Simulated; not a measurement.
# Mg2Au2Ca, PBE: a self-consistent calculation at fixed positions

Program: an electronic-structure code (development build), plane waves with its own PAW datasets. The cell is a known structure type with other elements put in, then strained and with its atoms displaced. It was generated, and needn't be a real material.

## Input

Lengths are in Å, energies in eV and positions fractional. Keys for the starting density, mixing and convergence are left out.

```yaml
crystal:
  lattice:
    - [2.143706, 3.737826, 0.014441]
    - [-2.161758, 3.748248, 0.000664]
    - [0.02237, 0.01416, 6.976322]
  atoms:
    - { symbol: Mg, position: [0.361736, 0.296019, 0.623795] }
    - { symbol: Mg, position: [0.649864, 0.673337, 0.404889] }
    - { symbol: Au, position: [0.298966, 0.326608, 0.216704] }
    - { symbol: Au, position: [0.658244, 0.664195, 0.759074] }
    - { symbol: Ca, position: [0.996501, 0.981022, 0.997897] }
kpoints:
  mp_grid: { grid: [5, 5, 3], shift: [0.0, 0.5, 0.0] }
magnetization:
  spin_polarized: false
scf:
  occupations: { method: methfessel_paxton, width: 0.1641 }
  lower_state_search: "off"
hamiltonian:
  pseudopotentials: { kind: paw }
  xc: pbe
basis:
  ecutwfc: 420
```

## Result

- Free energy: -31965.2710 eV per cell, -6393.0542 eV per atom (its zero depends on the PAW datasets)
- Energy extrapolated to zero smearing: -31965.2703 eV per cell
- Valence electrons: 68
- k-points at the start of the run: 38
- Spin: not polarised

Electrons near each atom are the smooth valence density's integral over a sphere (radii in Å: Mg 1.40, Au 1.40, Ca 1.40). The spheres may overlap, only waves up to 11 Å⁻¹ are summed, and the values aren't ionic charges.

| Atom | Electrons |
|---|---|
| Mg 1 | 9.12 |
| Mg 2 | 9.12 |
| Au 3 | 17.90 |
| Au 4 | 18.01 |
| Ca 5 | 8.53 |

Long-wave Fourier components of the smooth valence density, as its integral over the cell times exp(-iG·r), in electrons:

| h k l | d, Å | Re | Im |
|---|---|---|---|
| 0 0 1 | 6.976 | -0.82 | 1.74 |
| 1 1 0 | 3.743 | -17.0 | -2.13 |
| 0 1 0 | 3.740 | -12.7 | -0.17 |
| 1 0 0 | 3.724 | -14.7 | -1.10 |
| 0 0 2 | 3.488 | -15.9 | -4.28 |
| 1 1 1 | 3.304 | 21.4 | 5.42 |
| 0 1 -1 | 3.301 | 21.9 | -1.18 |
| 1 0 1 | 3.296 | -3.28 | -6.69 |
| 1 1 -1 | 3.293 | -2.71 | 0.88 |
| 0 1 1 | 3.291 | -4.50 | -1.59 |
| 1 0 -1 | 3.275 | 26.7 | 1.27 |
| 1 1 2 | 2.557 | 29.1 | 4.37 |
| 1 0 2 | 2.556 | -3.17 | 3.78 |
| 0 1 -2 | 2.555 | 29.1 | 1.73 |

This state isn't known to be the ground state.
